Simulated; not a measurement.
# Cd2Ge2Li4S8, r2SCAN: a self-consistent calculation at fixed positions

Program: an electronic-structure code (development build), plane waves with its own PAW datasets. The cell is strained, with displaced atoms. It was generated, and needn't be a real material.

## Input

Lengths are in Å, energies in eV and positions fractional. Keys for the starting density, mixing and convergence are left out.

```yaml
crystal:
  lattice:
    - [7.993008, 0.185279, 0.078324]
    - [0.164024, 7.14842, 0.10818]
    - [0.06447, 0.100583, 6.069041]
  atoms:
    - { symbol: Cd, position: [0.97099, 0.851324, 0.369584] }
    - { symbol: Cd, position: [0.505792, 0.135403, 0.870952] }
    - { symbol: Ge, position: [0.492749, 0.859573, 0.362989] }
    - { symbol: Ge, position: [0.006285, 0.164959, 0.877757] }
    - { symbol: Li, position: [0.763909, 0.661194, 0.884724] }
    - { symbol: Li, position: [0.765625, 0.326723, 0.362228] }
    - { symbol: Li, position: [0.235116, 0.685683, 0.879411] }
    - { symbol: Li, position: [0.2668, 0.331118, 0.400153] }
    - { symbol: S, position: [0.998183, 0.853672, 0.780832] }
    - { symbol: S, position: [0.503593, 0.155956, 0.292268] }
    - { symbol: S, position: [0.733727, 0.670115, 0.256783] }
    - { symbol: S, position: [0.75719, 0.319432, 0.748683] }
    - { symbol: S, position: [0.2727, 0.69234, 0.25536] }
    - { symbol: S, position: [0.225983, 0.344976, 0.747154] }
    - { symbol: S, position: [0.49294, 0.819104, 0.729513] }
    - { symbol: S, position: [0.008009, 0.204322, 0.212485] }
kpoints:
  mp_grid: { grid: [3, 3, 3], shift: [0.5, 0.5, 0.5] }
magnetization:
  spin_polarized: false
scf:
  occupations: { method: fermi_dirac, width: 0.0985 }
  lower_state_search: "off"
hamiltonian:
  pseudopotentials: { kind: paw }
  xc: r2scan
basis:
  ecutwfc: 500
```

## Result

- Free energy: -33223.7650 eV per cell, -2076.4853 eV per atom (its zero depends on the PAW datasets)
- Energy extrapolated to zero smearing: -33223.7650 eV per cell
- Valence electrons: 128
- k-points at the start of the run: 14
- Spin: not polarised

Electrons near each atom are the smooth valence density's integral over a sphere (radii in Å: Cd 1.40, Ge 1.40, Li 1.40, S 1.32). The spheres may overlap, only waves up to 11 Å⁻¹ are summed, and the values aren't ionic charges.

| Atom | Electrons |
|---|---|
| Cd 1 | 18.68 |
| Cd 2 | 18.72 |
| Ge 3 | 13.21 |
| Ge 4 | 13.24 |
| Li 5 | 2.82 |
| Li 6 | 2.94 |
| Li 7 | 2.98 |
| Li 8 | 3.04 |
| S 9 | 5.39 |
| S 10 | 5.46 |
| S 11 | 5.37 |
| S 12 | 5.35 |
| S 13 | 5.33 |
| S 14 | 5.35 |
| S 15 | 5.42 |
| S 16 | 5.54 |

Long-wave Fourier components of the smooth valence density, as the integral over the cell of the density times exp(-iG·r), in electrons:

| h k l | d, Å | Re | Im |
|---|---|---|---|
| 1 0 0 | 7.986 | -0.10 | 2.69 |
| 0 1 0 | 7.140 | 33.0 | -0.17 |
| 0 0 1 | 6.066 | 0.66 | -0.61 |
| 1 1 0 | 5.448 | -4.54 | 5.84 |
| 1 -1 0 | 5.206 | -2.25 | -3.06 |
| 1 0 1 | 4.876 | -0.67 | -6.44 |
| 1 0 -1 | 4.786 | -4.96 | 3.91 |
| 0 1 1 | 4.695 | 28.0 | -25.3 |
| 0 1 -1 | 4.554 | -26.9 | -24.1 |
| 1 1 1 | 4.129 | -1.82 | -6.06 |
| 2 0 0 | 3.993 | 43.6 | 4.80 |
| 1 1 -1 | 3.981 | -1.90 | -0.57 |
| 1 -1 -1 | 3.970 | -4.92 | 6.64 |
| 1 -1 1 | 3.931 | -5.31 | -5.14 |

This state isn't known to be the ground state.
